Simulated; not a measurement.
# In4N4, LDA with spin-orbit coupling: a self-consistent calculation at fixed positions

Program: an electronic-structure code (development build), plane waves with its own PAW datasets. The cell is strained, with displaced atoms. It was generated, and needn't be a real material.

## Input

Lengths are in Å, energies in eV and positions fractional. Keys for the starting density, mixing and convergence are left out.

```yaml
crystal:
  lattice:
    - [-4.433815, -0.004382, -0.014106]
    - [0.014106, 0.057206, 4.385659]
    - [2.228343, 4.429905, 2.257089]
  atoms:
    - { symbol: In, position: [0.762065, 0.255979, 0.502955] }
    - { symbol: In, position: [0.239698, 0.751107, 0.498645] }
    - { symbol: In, position: [0.995469, 0.498327, 0.009629] }
    - { symbol: In, position: [0.517106, 0.996145, 0.010574] }
    - { symbol: "N", position: [0.002779, 0.0053, 0.000748] }
    - { symbol: "N", position: [0.488838, 0.495367, 0.994482] }
    - { symbol: "N", position: [0.731026, 0.776197, 0.479851] }
    - { symbol: "N", position: [0.244535, 0.246921, 0.497425] }
kpoints:
  mp_grid: { grid: [5, 5, 4], shift: [0.0, 0.5, 0.5] }
magnetization:
  noncollinear: true
  spin_orbit: true
scf:
  occupations: { method: gaussian, width: 0.1516 }
hamiltonian:
  pseudopotentials: { kind: paw_fr }
  xc: lda
basis:
  ecutwfc: 420
```

## Result

- Free energy: -23328.7500 eV per cell, -2916.0938 eV per atom (its zero depends on the PAW datasets)
- Energy extrapolated to zero smearing: -23328.7500 eV per cell
- Valence electrons: 72
- k-points at the start of the run: 50
- Spin: spinor wavefunctions, with every site's spin moment under 0.01 μB

Electrons near each atom are the smooth valence density's integral over a sphere (radii in Å: In 1.40, N 1.02). The spheres may overlap, only waves up to 11 Å⁻¹ are summed, and the values aren't ionic charges.

| Atom | Electrons |
|---|---|
| In 1 | 12.01 |
| In 2 | 12.04 |
| In 3 | 12.00 |
| In 4 | 12.09 |
| N 5 | 5.03 |
| N 6 | 5.02 |
| N 7 | 5.04 |
| N 8 | 5.03 |

Long-wave Fourier components of the smooth valence density, as the integral over the cell of the density times exp(-iG·r), in electrons:

| h k l | d, Å | Re | Im |
|---|---|---|---|
| 0 0 1 | 4.398 | -0.01 | -1.62 |
| 0 1 1 | 3.965 | 0.24 | -0.37 |
| 1 0 -1 | 3.962 | -1.18 | 1.00 |
| 1 0 0 | 3.956 | 0.99 | 0.85 |
| 0 1 0 | 3.884 | 0.47 | -0.17 |
| 1 -1 -1 | 3.127 | 0.07 | -0.22 |
| 1 1 0 | 3.108 | -0.05 | 0.06 |
| 1 -1 -2 | 2.573 | -13.9 | -1.23 |
| 1 1 1 | 2.559 | -13.9 | 2.22 |
| 1 -1 0 | 2.525 | -13.8 | 1.55 |
| 1 1 -1 | 2.518 | -13.8 | -0.58 |
| 0 1 2 | 2.467 | -0.62 | -0.38 |
| 1 0 -2 | 2.448 | 0.86 | 0.73 |
| 1 0 1 | 2.443 | -0.40 | 0.62 |

This state isn't known to be the ground state.
